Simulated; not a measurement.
# Li2SnCu, a composed functional: a self-consistent calculation at fixed positions

Program: an electronic-structure code (development build), plane waves with its own PAW datasets. The cell is strained, with displaced atoms. It was generated, and needn't be a real material.

## Input

Lengths are in Å, energies in eV and positions fractional. Keys for the starting density, mixing and convergence are left out.

```yaml
crystal:
  lattice:
    - [0.021916, 3.190334, 3.197363]
    - [3.220957, -0.000587, 3.219866]
    - [3.173125, 3.165005, 0.047245]
  atoms:
    - { symbol: Li, position: [0.54869, 0.442992, 0.551782] }
    - { symbol: Sn, position: [0.98001, 0.977361, 0.076405] }
    - { symbol: Cu, position: [0.82457, 0.714315, 0.795271] }
    - { symbol: Li, position: [0.193946, 0.227433, 0.254539] }
kpoints:
  mp_grid: { grid: [3, 3, 3], shift: [0, 0, 0] }
magnetization:
  spin_polarized: false
scf:
  occupations: { method: fermi_dirac }
hamiltonian:
  pseudopotentials: { kind: paw }
  xc: { exchange: pbesol, correlation: pbesol, exx: { coeff: 0.439 } }
basis:
  ecutwfc: 420
```

## Result

The hybrid ran on the mesh above. Its free energy and density were then corrected to a 5×5×5 mesh, by adding the change that a PBEsol run showed between the two meshes.

- Free energy: -13007.4624 eV per cell, -3251.8656 eV per atom (its zero depends on the PAW datasets)
- Valence electrons: 39
- k-points at the start of the run: 14
- Spin: not polarised

Electrons near each atom are the smooth valence density's integral over a sphere (radii in Å: Li 1.40, Sn 1.40, Cu 1.40). The spheres may overlap, only waves up to 11 Å⁻¹ are summed, and the values aren't ionic charges.

| Atom | Electrons |
|---|---|
| Li 1 | 2.72 |
| Sn 2 | 12.36 |
| Cu 3 | 18.54 |
| Li 4 | 2.97 |

Long-wave Fourier components of the smooth valence density, as the integral over the cell of the density times exp(-iG·r), in electrons:

| h k l | d, Å | Re | Im |
|---|---|---|---|
| 0 1 0 | 3.702 | 4.32 | 14.1 |
| 1 1 1 | 3.701 | -1.62 | -13.3 |
| 1 0 0 | 3.668 | 15.4 | 14.0 |
| 0 0 1 | 3.629 | 10.8 | 9.37 |
| 0 1 1 | 3.185 | -6.92 | -2.09 |
| 1 1 0 | 3.184 | -6.09 | 5.09 |
| 1 0 1 | 3.178 | -3.20 | 5.56 |
| 1 2 1 | 2.277 | 20.9 | -3.17 |
| 1 -1 0 | 2.259 | 18.5 | -8.73 |
| 2 1 1 | 2.258 | 15.1 | -10.8 |
| 0 1 -1 | 2.240 | 18.5 | 10.8 |
| 1 1 2 | 2.240 | 15.8 | -13.0 |
| 1 0 -1 | 2.228 | 20.1 | 1.76 |
| 0 2 1 | 1.935 | 4.97 | -11.1 |

This state isn't known to be the ground state.
